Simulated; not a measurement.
# Sn2Ir2, a composed functional: a self-consistent calculation at fixed positions

Program: an electronic-structure code (development build), plane waves with its own PAW datasets. The cell matches entry 1522618 of the Crystallography Open Database, at 1.012 times its volume per atom.

## Input

Lengths are in Å, energies in eV and positions fractional. Keys for the starting density, mixing and convergence are left out.

```yaml
crystal:
  lattice:
    - [3.99547825, 0.0, 0.0]
    - [-1.99773912, 3.46018455, 0.0]
    - [0.0, 0.0, 5.57760732]
  atoms:
    - { symbol: Sn, position: [0.3333, 0.6667, 0.25] }
    - { symbol: Sn, position: [0.6666, 0.3333, 0.75] }
    - { symbol: Ir, position: [0.0, 0.0, 0.0] }
    - { symbol: Ir, position: [0.0, 0.0, 0.5] }
kpoints:
  mp_grid: { grid: [3, 3, 2], shift: [0, 0, 0] }
magnetization:
  spin_polarized: false
scf:
  occupations: { method: fermi_dirac }
hamiltonian:
  pseudopotentials: { kind: paw }
  xc:
    exchange: pbe
    correlation: pbe
    exx: [{ coeff: 0.318, omega: 0.504 }, { coeff: 0.056 }]
basis:
  ecutwfc: 420
```

## Result

The hybrid ran on the mesh above. Its free energy and density were then corrected to a 5×5×3 mesh, by adding the change that a PBE run showed between the two meshes.

- Free energy: -35933.3843 eV per cell, -8983.3461 eV per atom (its zero depends on the PAW datasets)
- Valence electrons: 62
- k-points at the start of the run: 8
- Spin: not polarised

Electrons near each atom are the smooth valence density's integral over a sphere (radii in Å: Sn 1.40, Ir 1.40). The spheres may overlap, only waves up to 11 Å⁻¹ are summed, and the values aren't ionic charges.

| Atom | Electrons |
|---|---|
| Sn 1 | 12.41 |
| Sn 2 | 12.41 |
| Ir 3 | 16.18 |
| Ir 4 | 16.18 |

Long-wave Fourier components of the smooth valence density, as its integral over the cell times exp(-iG·r), in electrons:

| h k l | d, Å | Re | Im |
|---|---|---|---|
| 1 0 0 | 3.460 | 13.6 | 0.00 |
| 1 -1 0 | 3.460 | 13.6 | 0.00 |
| 0 1 0 | 3.460 | 13.6 | 0.00 |
| 1 0 1 | 2.940 | -13.8 | 0.00 |
| 1 0 -1 | 2.940 | 13.8 | 0.00 |
| 1 -1 1 | 2.940 | 13.8 | 0.00 |
| 1 -1 -1 | 2.940 | -13.8 | 0.00 |
| 0 1 1 | 2.940 | 13.8 | 0.00 |
| 0 1 -1 | 2.940 | -13.8 | 0.00 |
| 0 0 2 | 2.789 | 3.28 | 0.00 |
| 1 0 2 | 2.171 | 18.9 | 0.00 |
| 1 0 -2 | 2.171 | 18.9 | 0.00 |
| 1 -1 2 | 2.171 | 18.9 | 0.00 |
| 1 -1 -2 | 2.171 | 18.9 | 0.00 |

This state isn't known to be the ground state.
